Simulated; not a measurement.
# HB2Ru3, a composed functional: a self-consistent calculation at fixed positions

Program: an electronic-structure code (development build), plane waves with its own PAW datasets. The cell is a known structure type with other elements put in, at an estimated volume. It was generated, and needn't be a real material.

## Input

Lengths are in Å, energies in eV and positions fractional. Keys for the starting density, mixing and convergence are left out.

```yaml
crystal:
  lattice:
    - [4.906212, 0.0, 0.0]
    - [-2.453106, 4.248908, 0.0]
    - [0.0, 0.0, 2.710456]
  atoms:
    - { symbol: H, position: [0.0, 0.0, 0.0] }
    - { symbol: B, position: [0.3333, 0.6667, 0.0] }
    - { symbol: B, position: [0.6666, 0.3333, 0.0] }
    - { symbol: Ru, position: [0.5, 0.0, 0.5] }
    - { symbol: Ru, position: [0.5, 0.5, 0.5] }
    - { symbol: Ru, position: [0.0, 0.5, 0.5] }
kpoints:
  mp_grid: { grid: [3, 3, 4], shift: [0, 0, 0] }
magnetization:
  spin_polarized: false
scf:
  occupations: { method: fermi_dirac, width: 0.0338 }
hamiltonian:
  pseudopotentials: { kind: paw }
  xc:
    exchange: pbe
    correlation: pbe
    exx: [{ coeff: 0.31, omega: 1.006 }, { coeff: 0.036 }]
basis:
  ecutwfc: 420
```

## Result

The hybrid ran on the mesh above. Its free energy and density were then corrected to a 4×4×7 mesh, by adding the change that a PBE run showed between the two meshes.

- Free energy: -17962.4892 eV per cell, -2993.7482 eV per atom (its zero depends on the PAW datasets)
- Valence electrons: 55
- k-points at the start of the run: 12
- Spin: not polarised

Electrons near each atom are the smooth valence density's integral over a sphere (radii in Å: H 0.66, B 1.15, Ru 1.40). The spheres may overlap, only waves up to 11 Å⁻¹ are summed, and the values aren't ionic charges.

| Atom | Electrons |
|---|---|
| H 1 | 0.40 |
| B 2 | 4.40 |
| B 3 | 4.40 |
| Ru 4 | 16.48 |
| Ru 5 | 16.48 |
| Ru 6 | 16.48 |

Long-wave Fourier components of the smooth valence density, as its integral over the cell times exp(-iG·r), in electrons:

| h k l | d, Å | Re | Im |
|---|---|---|---|
| 0 1 0 | 4.249 | -13.5 | 0.00 |
| 1 0 0 | 4.249 | -13.5 | 0.00 |
| 1 -1 0 | 4.249 | -13.5 | 0.00 |
| 0 0 1 | 2.711 | -23.1 | 0.00 |
| 1 1 0 | 2.453 | -5.38 | 0.00 |
| 1 -2 0 | 2.453 | -5.38 | 0.00 |
| 2 -1 0 | 2.453 | -5.38 | 0.00 |
| 0 1 1 | 2.285 | 6.62 | 0.00 |
| 0 1 -1 | 2.285 | 6.62 | 0.00 |
| 1 0 1 | 2.285 | 6.62 | 0.00 |
| 1 0 -1 | 2.285 | 6.62 | 0.00 |
| 1 -1 1 | 2.285 | 6.62 | 0.00 |
| 1 -1 -1 | 2.285 | 6.62 | 0.00 |
| 0 2 0 | 2.124 | 18.8 | 0.00 |

This state isn't known to be the ground state.
